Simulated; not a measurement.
# Pr4Ge6Li4, a composed functional: a self-consistent calculation at fixed positions

Program: an electronic-structure code (development build), plane waves with its own PAW datasets. The cell is a slab in vacuum. It was generated, and needn't be a real material.

## Input

Lengths are in Å, energies in eV and positions fractional. Keys for the starting density, mixing and convergence are left out.

```yaml
crystal:
  lattice:
    - [6.777988, 0.0, 0.0]
    - [-0.709412, -9.665022, 0.0]
    - [0.0, 0.0, 11.327944]
  atoms:
    - { symbol: Pr, position: [0.747009, 0.189674, 0.30681] }
    - { symbol: Pr, position: [0.262337, 0.98958, 0.339743] }
    - { symbol: Pr, position: [0.7462, 0.689264, 0.020426] }
    - { symbol: Pr, position: [0.256691, 0.394294, 0.272043] }
    - { symbol: Ge, position: [0.932006, 0.930361, 0.163049] }
    - { symbol: Ge, position: [0.449183, 0.17548, 0.125266] }
    - { symbol: Ge, position: [0.05597, 0.155359, 0.13361] }
    - { symbol: Ge, position: [0.579866, 0.920815, 0.162635] }
    - { symbol: Ge, position: [0.781065, 0.514969, 0.249725] }
    - { symbol: Ge, position: [0.249453, 0.576881, 0.036882] }
    - { symbol: Li, position: [0.449896, 0.676529, 0.211852] }
    - { symbol: Li, position: [0.946667, 0.414402, 0.071506] }
    - { symbol: Li, position: [0.561519, 0.401078, 0.06231] }
    - { symbol: Li, position: [0.076126, 0.678855, 0.214964] }
kpoints:
  mp_grid: { grid: [3, 2, 1], shift: [0.5, 0.0, 0.0] }
magnetization:
  spin_polarized: false
scf:
  occupations: { method: fermi_dirac, width: 0.0198 }
  lower_state_search: "off"
hamiltonian:
  pseudopotentials: { kind: paw }
  xc: { exchange: { slater: 0.32, pbe: 0.68 }, correlation: lda }
basis:
  ecutwfc: 420
```

## Result

- Free energy: -54268.2824 eV per cell, -3876.3059 eV per atom (its zero depends on the PAW datasets)
- Energy extrapolated to zero smearing: -54268.2068 eV per cell
- Valence electrons: 148
- k-points at the start of the run: 4
- Spin: not polarised

Electrons near each atom are the smooth valence density's integral over a sphere (radii in Å: Pr 1.40, Ge 1.40, Li 1.40). The spheres may overlap, only waves up to 11 Å⁻¹ are summed, and the values aren't ionic charges.

| Atom | Electrons |
|---|---|
| Pr 1 | 10.46 |
| Pr 2 | 10.45 |
| Pr 3 | 10.45 |
| Pr 4 | 10.44 |
| Ge 5 | 13.16 |
| Ge 6 | 12.95 |
| Ge 7 | 13.07 |
| Ge 8 | 13.00 |
| Ge 9 | 12.86 |
| Ge 10 | 12.79 |
| Li 11 | 2.84 |
| Li 12 | 2.81 |
| Li 13 | 2.78 |
| Li 14 | 2.83 |

Long-wave Fourier components of the smooth valence density, as its integral over the cell times exp(-iG·r), in electrons:

| h k l | d, Å | Re | Im |
|---|---|---|---|
| 0 0 1 | 11.328 | 52.5 | -103 |
| 0 1 0 | 9.665 | 7.43 | -8.09 |
| 0 1 1 | 7.353 | -19.1 | -4.43 |
| 0 1 -1 | 7.353 | 9.68 | 22.8 |
| 1 0 0 | 6.760 | 0.96 | 2.46 |
| 1 0 1 | 5.805 | 4.39 | 0.00 |
| 1 0 -1 | 5.805 | -4.62 | 3.71 |
| 1 -1 0 | 5.740 | 9.12 | 1.06 |
| 0 0 2 | 5.664 | -27.4 | -43.2 |
| 1 1 0 | 5.358 | -11.1 | 2.85 |
| 1 -1 1 | 5.120 | 10.5 | 6.39 |
| 1 -1 -1 | 5.120 | 14.9 | 14.7 |
| 0 1 2 | 4.887 | -11.5 | 1.59 |
| 0 1 -2 | 4.887 | -12.1 | 27.2 |

This state isn't known to be the ground state.
